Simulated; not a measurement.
# Si2LuRh2, PBE: a self-consistent calculation at fixed positions

Program: an electronic-structure code (development build), plane waves with its own PAW datasets. The cell is strained, with displaced atoms. It was generated, and needn't be a real material.

## Input

Lengths are in Å, energies in eV and positions fractional. Keys for the starting density, mixing and convergence are left out.

```yaml
crystal:
  lattice:
    - [0.00613, 4.005432, -0.000673]
    - [4.005449, 0.00613, 0.000368]
    - [2.005338, 2.006607, -4.912527]
  atoms:
    - { symbol: Si, position: [0.364283, 0.349562, 0.279173] }
    - { symbol: Si, position: [0.649411, 0.65502, 0.743469] }
    - { symbol: Lu, position: [0.951862, 0.993585, 0.011974] }
    - { symbol: Rh, position: [0.761125, 0.24192, 0.48242] }
    - { symbol: Rh, position: [0.226985, 0.740117, 0.5121] }
kpoints:
  mp_grid: { grid: [5, 5, 4], shift: [0.0, 0.0, 0.5] }
magnetization:
  spin_polarized: false
scf:
  occupations: { method: fermi_dirac }
  lower_state_search: "off"
hamiltonian:
  pseudopotentials: { kind: paw }
  xc: pbe
basis:
  ecutwfc: 420
```

## Result

- Free energy: -28814.2874 eV per cell, -5762.8575 eV per atom (its zero depends on the PAW datasets)
- Energy extrapolated to zero smearing: -28814.2524 eV per cell
- Valence electrons: 67
- k-points at the start of the run: 50
- Spin: not polarised

Electrons near each atom are the smooth valence density's integral over a sphere (radii in Å: Si 1.40, Lu 1.40, Rh 1.40). The spheres may overlap, only waves up to 11 Å⁻¹ are summed, and the values aren't ionic charges.

| Atom | Electrons |
|---|---|
| Si 1 | 4.28 |
| Si 2 | 4.13 |
| Lu 3 | 22.84 |
| Rh 4 | 16.84 |
| Rh 5 | 16.83 |

Long-wave Fourier components of the smooth valence density, as its integral over the cell times exp(-iG·r), in electrons:

| h k l | d, Å | Re | Im |
|---|---|---|---|
| 0 0 1 | 4.912 | -7.60 | -2.05 |
| 1 0 1 | 3.709 | 15.8 | 4.61 |
| 0 1 0 | 3.709 | 17.0 | 0.79 |
| 0 1 1 | 3.709 | 14.3 | -0.60 |
| 1 0 0 | 3.709 | 18.8 | 5.93 |
| 1 1 1 | 2.837 | -2.59 | 1.83 |
| 1 -1 0 | 2.828 | -2.53 | 4.62 |
| 1 0 2 | 2.536 | 14.7 | 2.05 |
| 0 1 -1 | 2.536 | 18.1 | 1.90 |
| 0 1 2 | 2.535 | 19.4 | -1.53 |
| 1 0 -1 | 2.535 | 11.6 | 5.62 |
| 1 1 2 | 2.457 | 32.1 | 5.11 |
| 1 1 0 | 2.456 | 31.2 | 6.74 |
| 0 0 2 | 2.456 | 31.0 | -1.50 |

This state isn't known to be the ground state.
